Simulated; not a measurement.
# La3Ru2O10, r2SCAN: a self-consistent calculation at fixed positions

Program: an electronic-structure code (development build), plane waves with its own PAW datasets. The cell is a known structure type with other elements put in, at an estimated volume. It was generated, and needn't be a real material.

## Input

Lengths are in Å, energies in eV and positions fractional. Keys for the starting density, mixing and convergence are left out.

```yaml
crystal:
  lattice:
    - [3.937488, 3.96337, 0.0]
    - [3.937488, -3.96337, 0.0]
    - [3.013654, 0.0, -6.245171]
  atoms:
    - { symbol: La, position: [0.5, 0.5, 0.0] }
    - { symbol: La, position: [0.24319, 0.75681, 0.5] }
    - { symbol: La, position: [0.75681, 0.24319, 0.5] }
    - { symbol: Ru, position: [0.13397, 0.13397, 0.82162] }
    - { symbol: Ru, position: [0.86603, 0.86603, 0.17838] }
    - { symbol: O, position: [0.86059, 0.86059, 0.8941] }
    - { symbol: O, position: [0.13941, 0.13941, 0.1059] }
    - { symbol: O, position: [0.37728, 0.90258, 0.78779] }
    - { symbol: O, position: [0.09742, 0.62272, 0.21221] }
    - { symbol: O, position: [0.62272, 0.09742, 0.21221] }
    - { symbol: O, position: [0.90258, 0.37728, 0.78779] }
    - { symbol: O, position: [0.40242, 0.40242, 0.71862] }
    - { symbol: O, position: [0.59758, 0.59758, 0.28138] }
    - { symbol: O, position: [0.17857, 0.17857, 0.52311] }
    - { symbol: O, position: [0.82143, 0.82143, 0.47689] }
kpoints:
  mp_grid: { grid: [4, 4, 3], shift: [0.5, 0.5, 0.0] }
magnetization:
  spin_polarized: false
scf:
  occupations: { method: fermi_dirac, width: 0.0487 }
  lower_state_search: "off"
hamiltonian:
  pseudopotentials: { kind: paw }
  xc: r2scan
basis:
  ecutwfc: 500
```

## Result

- Free energy: -36271.5765 eV per cell, -2418.1051 eV per atom (its zero depends on the PAW datasets)
- Energy extrapolated to zero smearing: -36271.5465 eV per cell
- Valence electrons: 125
- k-points at the start of the run: 16
- Spin: not polarised

Electrons near each atom are the smooth valence density's integral over a sphere (radii in Å: La 1.40, Ru 1.40, O 0.95). The spheres may overlap, only waves up to 11 Å⁻¹ are summed, and the values aren't ionic charges.

| Atom | Electrons |
|---|---|
| La 1 | 8.15 |
| La 2 | 8.16 |
| La 3 | 8.16 |
| Ru 4 | 16.20 |
| Ru 5 | 16.20 |
| O 6 | 5.69 |
| O 7 | 5.69 |
| O 8 | 5.69 |
| O 9 | 5.69 |
| O 10 | 5.69 |
| O 11 | 5.69 |
| O 12 | 5.79 |
| O 13 | 5.79 |
| O 14 | 5.73 |
| O 15 | 5.73 |

Long-wave Fourier components of the smooth valence density, as its integral over the cell times exp(-iG·r), in electrons:

| h k l | d, Å | Re | Im |
|---|---|---|---|
| 0 0 1 | 6.245 | 4.44 | 0.00 |
| 0 1 0 | 5.285 | 14.5 | 0.00 |
| 1 0 0 | 5.285 | 14.5 | 0.00 |
| 0 1 1 | 4.891 | 23.2 | 0.00 |
| 1 0 1 | 4.891 | 23.2 | 0.00 |
| 1 -1 0 | 3.963 | 27.6 | 0.00 |
| 1 1 1 | 3.895 | 21.8 | 0.00 |
| 1 1 0 | 3.546 | 4.83 | 0.00 |
| 0 1 -1 | 3.512 | -14.4 | 0.00 |
| 1 0 -1 | 3.512 | -14.4 | 0.00 |
| 1 -1 1 | 3.346 | 14.6 | 0.00 |
| 1 -1 -1 | 3.346 | 14.6 | 0.00 |
| 0 1 2 | 3.176 | 0.11 | 0.00 |
| 1 0 2 | 3.176 | 0.11 | 0.00 |

This state isn't known to be the ground state.
